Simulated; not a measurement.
# RhCuN2, a composed functional: a self-consistent calculation at fixed positions

Program: an electronic-structure code (development build), plane waves with its own PAW datasets. The cell is a known structure type with other elements put in, at an estimated volume. It was generated, and needn't be a real material.

## Input

Lengths are in Å, energies in eV and positions fractional. Keys for the starting density, mixing and convergence are left out.

```yaml
crystal:
  lattice:
    - [3.077955, 0.0, 0.0]
    - [-1.538978, 2.665589, 0.0]
    - [0.0, -1.777056, 5.727169]
  atoms:
    - { symbol: Rh, position: [0.5, 0.0, 0.5], spin: -1.0 }
    - { symbol: Cu, position: [0.0, 0.0, 0.0], spin: 1.0 }
    - { symbol: "N", position: [0.111, 0.222, 0.333], spin: 0.0 }
    - { symbol: "N", position: [0.889, 0.778, 0.667], spin: 0.0 }
kpoints:
  mp_grid: { grid: [4, 4, 2], shift: [0, 0, 0] }
magnetization:
  spin_polarized: true
scf:
  occupations: { method: fermi_dirac }
hamiltonian:
  pseudopotentials: { kind: paw }
  xc: { preset: r2scan0, exx: 0.099 }
basis:
  ecutwfc: 500
```

## Result

The hybrid ran on the mesh above. Its free energy and density were then corrected to a 7×7×3 mesh, by adding the change that an r2SCAN run showed between the two meshes.

- Free energy: -13811.2496 eV per cell, -3452.8124 eV per atom (its zero depends on the PAW datasets)
- Valence electrons: 46
- k-points at the start of the run: 14
- Spin: collinear
- Total spin moment of the cell: about -0.4 μB

Electrons near each atom are the smooth valence density's integral over a sphere (radii in Å: Rh 1.40, Cu 1.40, N 1.02). The spheres may overlap, only waves up to 11 Å⁻¹ are summed, and the values aren't ionic charges. The spin moments are the program's own, from other spheres that don't overlap.

| Atom | Electrons | Spin moment, μB |
|---|---|---|
| Rh 1 | 16.94 | -0.06 |
| Cu 2 | 18.74 | 0.00 |
| N 3 | 4.93 | -0.14 |
| N 4 | 4.93 | -0.14 |

Long-wave Fourier components of the smooth valence density, as its integral over the cell times exp(-iG·r), in electrons:

| h k l | d, Å | Re | Im |
|---|---|---|---|
| 0 0 1 | 5.727 | -1.71 | 0.00 |
| 0 0 2 | 2.864 | 21.0 | 0.00 |
| 1 -1 0 | 2.634 | 8.84 | 0.00 |
| 0 1 -1 | 2.634 | 8.83 | 0.00 |
| 1 0 0 | 2.634 | 8.84 | 0.00 |
| 1 -1 1 | 2.546 | 23.5 | 0.00 |
| 0 1 0 | 2.546 | 23.5 | 0.00 |
| 1 0 -1 | 2.546 | 23.5 | 0.00 |
| 0 1 -2 | 2.265 | 15.8 | 0.00 |
| 1 0 1 | 2.265 | 15.7 | 0.00 |
| 1 -1 -1 | 2.265 | 15.7 | 0.00 |
| 1 0 -2 | 2.106 | 0.56 | 0.00 |
| 1 -1 2 | 2.106 | 0.56 | 0.00 |
| 0 1 1 | 2.106 | 0.56 | 0.00 |

This state isn't known to be the ground state.
